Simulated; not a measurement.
# CoSe4SnCu2, r2SCAN: a self-consistent calculation at fixed positions

Program: an electronic-structure code (development build), plane waves with its own PAW datasets. The cell is strained, with displaced atoms. It was generated, and needn't be a real material.

## Input

Lengths are in Å, energies in eV and positions fractional. Keys for the starting density, mixing and convergence are left out.

```yaml
crystal:
  lattice:
    - [-0.00595, 5.706028, 0.014178]
    - [5.707727, -0.00595, 0.045215]
    - [2.805756, 2.835887, -5.765376]
  atoms:
    - { symbol: Co, position: [0.0314, 0.992665, 0.990977] }
    - { symbol: Se, position: [0.387763, 0.386116, 0.720915] }
    - { symbol: Se, position: [0.670141, 0.131054, 0.241273] }
    - { symbol: Se, position: [0.902775, 0.85309, 0.740555] }
    - { symbol: Se, position: [0.11814, 0.640517, 0.260064] }
    - { symbol: Sn, position: [0.53019, 0.490855, 0.996611] }
    - { symbol: Cu, position: [0.766635, 0.266055, 0.488556] }
    - { symbol: Cu, position: [0.239073, 0.746985, 0.519151] }
kpoints:
  mp_grid: { grid: [4, 4, 3], shift: [0.5, 0.5, 0.5] }
magnetization:
  spin_polarized: false
scf:
  occupations: { method: gaussian, width: 0.1836 }
  lower_state_search: "off"
hamiltonian:
  pseudopotentials: { kind: paw }
  xc: r2scan
basis:
  ecutwfc: 500
```

## Result

- Free energy: -46345.7710 eV per cell, -5793.2214 eV per atom (its zero depends on the PAW datasets)
- Energy extrapolated to zero smearing: -46345.7024 eV per cell
- Valence electrons: 133
- k-points at the start of the run: 24
- Spin: not polarised

Electrons near each atom are the smooth valence density's integral over a sphere (radii in Å: Co 1.39, Se 1.40, Sn 1.40, Cu 1.40). The spheres may overlap, only waves up to 11 Å⁻¹ are summed, and the values aren't ionic charges.

| Atom | Electrons |
|---|---|
| Co 1 | 16.37 |
| Se 2 | 15.11 |
| Se 3 | 15.11 |
| Se 4 | 15.25 |
| Se 5 | 15.09 |
| Sn 6 | 12.28 |
| Cu 7 | 18.47 |
| Cu 8 | 18.67 |

Long-wave Fourier components of the smooth valence density, as the integral over the cell of the density times exp(-iG·r), in electrons:

| h k l | d, Å | Re | Im |
|---|---|---|---|
| 0 0 1 | 5.795 | -11.3 | 1.75 |
| 0 1 0 | 5.152 | 0.45 | 2.64 |
| 1 0 0 | 5.129 | 11.2 | 0.83 |
| 1 0 1 | 5.109 | 8.23 | -0.44 |
| 0 1 1 | 5.088 | 3.63 | -2.03 |
| 1 -1 0 | 4.040 | -9.19 | -9.33 |
| 1 1 1 | 4.031 | -8.91 | -5.29 |
| 1 1 0 | 3.332 | 58.2 | 40.7 |
| 1 -1 1 | 3.326 | 54.0 | 41.1 |
| 1 -1 -1 | 3.302 | 43.6 | -49.1 |
| 1 1 2 | 3.287 | 50.7 | -49.8 |
| 0 1 -1 | 3.223 | 12.5 | 1.40 |
| 1 0 -1 | 3.206 | -4.01 | 2.56 |
| 1 0 2 | 3.192 | -2.42 | 2.10 |

This state isn't known to be the ground state. Spin polarisation was switched off, and a magnetic state may lie much lower.
